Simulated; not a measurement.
# Pr4Au2P4O2, PBE: a self-consistent calculation at fixed positions

Program: an electronic-structure code (development build), plane waves with its own PAW datasets. The cell is strained, with displaced atoms. It was generated, and needn't be a real material.

## Input

Lengths are in Å, energies in eV and positions fractional. Keys for the starting density, mixing and convergence are left out.

```yaml
crystal:
  lattice:
    - [0.015629, 4.326921, 0.018033]
    - [7.670896, -2.135668, -0.020649]
    - [-1.021392, 2.127669, -7.685581]
  atoms:
    - { symbol: Pr, position: [0.130045, 0.951029, 0.692706], spin: 2.0 }
    - { symbol: Pr, position: [0.861827, 0.048769, 0.311759], spin: 2.0 }
    - { symbol: Pr, position: [0.17863, 0.61362, 0.265605], spin: 2.0 }
    - { symbol: Pr, position: [0.827576, 0.383039, 0.725606], spin: 2.0 }
    - { symbol: Au, position: [0.420765, 0.700437, 0.876391] }
    - { symbol: Au, position: [0.583177, 0.296791, 0.126634] }
    - { symbol: P, position: [0.159003, 0.268494, 0.968811] }
    - { symbol: P, position: [0.854662, 0.730697, 0.028486] }
    - { symbol: P, position: [0.53846, 0.641882, 0.550258] }
    - { symbol: P, position: [0.440186, 0.346154, 0.452159] }
    - { symbol: O, position: [0.284536, 0.925386, 0.373633] }
    - { symbol: O, position: [0.723653, 0.076154, 0.630563] }
kpoints:
  mp_grid: { grid: [5, 3, 3], shift: [0.0, 0.5, 0.0] }
magnetization:
  spin_polarized: true
scf:
  occupations: { method: fermi_dirac, width: 0.0241 }
hamiltonian:
  pseudopotentials: { kind: paw }
  xc: pbe
basis:
  ecutwfc: 420
```

## Result

- Free energy: -58209.3508 eV per cell, -4850.7792 eV per atom (its zero depends on the PAW datasets)
- Energy extrapolated to zero smearing: -58209.3305 eV per cell
- Valence electrons: 122
- k-points at the start of the run: 23
- Spin: collinear
- Total spin moment of the cell: about 8.2 μB

Electrons near each atom are the smooth valence density's integral over a sphere (radii in Å: Pr 1.40, Au 1.40, P 1.39, O 0.95). The spheres may overlap, only waves up to 11 Å⁻¹ are summed, and the values aren't ionic charges. The spin moments are the program's own, from other spheres that don't overlap.

| Atom | Electrons | Spin moment, μB |
|---|---|---|
| Pr 1 | 10.37 | 1.97 |
| Pr 2 | 10.38 | 1.95 |
| Pr 3 | 10.39 | 1.96 |
| Pr 4 | 10.41 | 1.92 |
| Au 5 | 17.98 | -0.02 |
| Au 6 | 17.96 | -0.01 |
| P 7 | 4.57 | -0.06 |
| P 8 | 4.59 | -0.06 |
| P 9 | 4.57 | -0.03 |
| P 10 | 4.58 | -0.03 |
| O 11 | 5.62 | -0.06 |
| O 12 | 5.63 | -0.06 |

Long-wave Fourier components of the smooth valence density, as its integral over the cell times exp(-iG·r), in electrons:

| h k l | d, Å | Re | Im |
|---|---|---|---|
| 0 0 1 | 7.696 | 6.17 | 0.04 |
| 0 1 0 | 7.612 | -1.77 | -0.50 |
| 0 1 -1 | 5.806 | -4.03 | 0.67 |
| 0 1 1 | 5.089 | -26.1 | 0.84 |
| 1 0 0 | 4.069 | -11.6 | -0.03 |
| 1 -1 1 | 4.040 | -8.88 | 0.63 |
| 1 -1 0 | 3.984 | -11.4 | 0.79 |
| 1 0 1 | 3.980 | -12.5 | 0.50 |
| 0 0 2 | 3.848 | -16.3 | -0.47 |
| 0 2 0 | 3.806 | -9.82 | -0.56 |
| 0 1 -2 | 3.631 | 22.6 | -0.35 |
| 0 2 -1 | 3.605 | -23.8 | -0.77 |
| 1 0 -1 | 3.307 | -11.7 | -0.78 |
| 1 1 0 | 3.291 | 32.7 | 0.40 |

This state isn't known to be the ground state. An open f shell has many self-consistent states, and a run often ends in a higher one.
